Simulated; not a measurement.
# Zr12Os4, a composed functional: a self-consistent calculation at fixed positions

Program: an electronic-structure code (development build), plane waves with its own PAW datasets. The cell is a known structure type with other elements put in, then strained and with its atoms displaced. It was generated, and needn't be a real material.

## Input

Lengths are in Å, energies in eV and positions fractional. Keys for the starting density, mixing and convergence are left out.

```yaml
crystal:
  lattice:
    - [0.019684, 0.008901, 5.80166]
    - [5.526429, -5.505216, 2.911103]
    - [5.440357, 5.438828, -2.873598]
  atoms:
    - { symbol: Zr, position: [0.547801, 0.010562, 0.591021] }
    - { symbol: Zr, position: [0.451458, 0.572158, 0.982477] }
    - { symbol: Zr, position: [0.949793, 0.017142, 0.417197] }
    - { symbol: Zr, position: [0.042621, 0.403703, 0.020736] }
    - { symbol: Os, position: [0.022839, 0.291629, 0.292242] }
    - { symbol: Os, position: [0.714068, 0.278192, 0.707569] }
    - { symbol: Os, position: [0.979292, 0.721041, 0.708556] }
    - { symbol: Os, position: [0.266598, 0.718077, 0.296362] }
    - { symbol: Zr, position: [0.498619, 0.350506, 0.342861] }
    - { symbol: Zr, position: [0.161223, 0.376135, 0.66023] }
    - { symbol: Zr, position: [0.509493, 0.636315, 0.668861] }
    - { symbol: Zr, position: [0.856538, 0.645078, 0.350685] }
    - { symbol: Zr, position: [0.382727, 0.010827, 0.192265] }
    - { symbol: Zr, position: [0.622478, 0.169989, 0.982868] }
    - { symbol: Zr, position: [0.176944, 0.981209, 0.805882] }
    - { symbol: Zr, position: [0.836295, 0.806643, 0.020756] }
kpoints:
  mp_grid: { grid: [4, 3, 3], shift: [0.0, 0.0, 0.0] }
magnetization:
  spin_polarized: false
scf:
  occupations: { method: fermi_dirac }
  lower_state_search: "off"
hamiltonian:
  pseudopotentials: { kind: paw }
  xc: { exchange: { rpw86: 0.35, rpbe: 0.65 }, correlation: lyp }
basis:
  ecutwfc: 420
```

## Result

- Free energy: -96032.8525 eV per cell, -6002.0533 eV per atom (its zero depends on the PAW datasets)
- Energy extrapolated to zero smearing: -96032.5240 eV per cell
- Valence electrons: 208
- k-points at the start of the run: 19
- Spin: not polarised

Electrons near each atom are the smooth valence density's integral over a sphere (radii in Å: Zr 1.40, Os 1.40). The spheres may overlap, only waves up to 11 Å⁻¹ are summed, and the values aren't ionic charges.

| Atom | Electrons |
|---|---|
| Zr 1 | 10.13 |
| Zr 2 | 10.07 |
| Zr 3 | 10.10 |
| Zr 4 | 10.17 |
| Os 5 | 14.95 |
| Os 6 | 14.91 |
| Os 7 | 14.95 |
| Os 8 | 14.83 |
| Zr 9 | 10.09 |
| Zr 10 | 10.06 |
| Zr 11 | 10.07 |
| Zr 12 | 10.06 |
| Zr 13 | 10.11 |
| Zr 14 | 10.10 |
| Zr 15 | 10.12 |
| Zr 16 | 10.16 |

Long-wave Fourier components of the smooth valence density, as its integral over the cell times exp(-iG·r), in electrons:

| h k l | d, Å | Re | Im |
|---|---|---|---|
| 0 1 0 | 7.797 | -6.34 | -1.49 |
| 0 0 1 | 7.703 | -7.15 | 0.98 |
| 0 1 1 | 5.483 | -3.72 | 0.52 |
| 0 1 -1 | 5.476 | -0.07 | 0.38 |
| 1 1 0 | 5.143 | 5.04 | 8.27 |
| 1 0 0 | 5.133 | 9.27 | -0.33 |
| 1 1 -1 | 5.120 | 6.78 | -6.87 |
| 1 0 -1 | 5.114 | 9.11 | 4.04 |
| 0 2 0 | 3.898 | -19.2 | -1.16 |
| 0 0 2 | 3.851 | -26.2 | 0.33 |
| 1 2 0 | 3.764 | -10.8 | 2.97 |
| 1 2 -1 | 3.754 | -17.1 | -1.16 |
| 1 -1 0 | 3.753 | -11.9 | -2.10 |
| 1 1 1 | 3.748 | -14.0 | 5.80 |

This state isn't known to be the ground state.
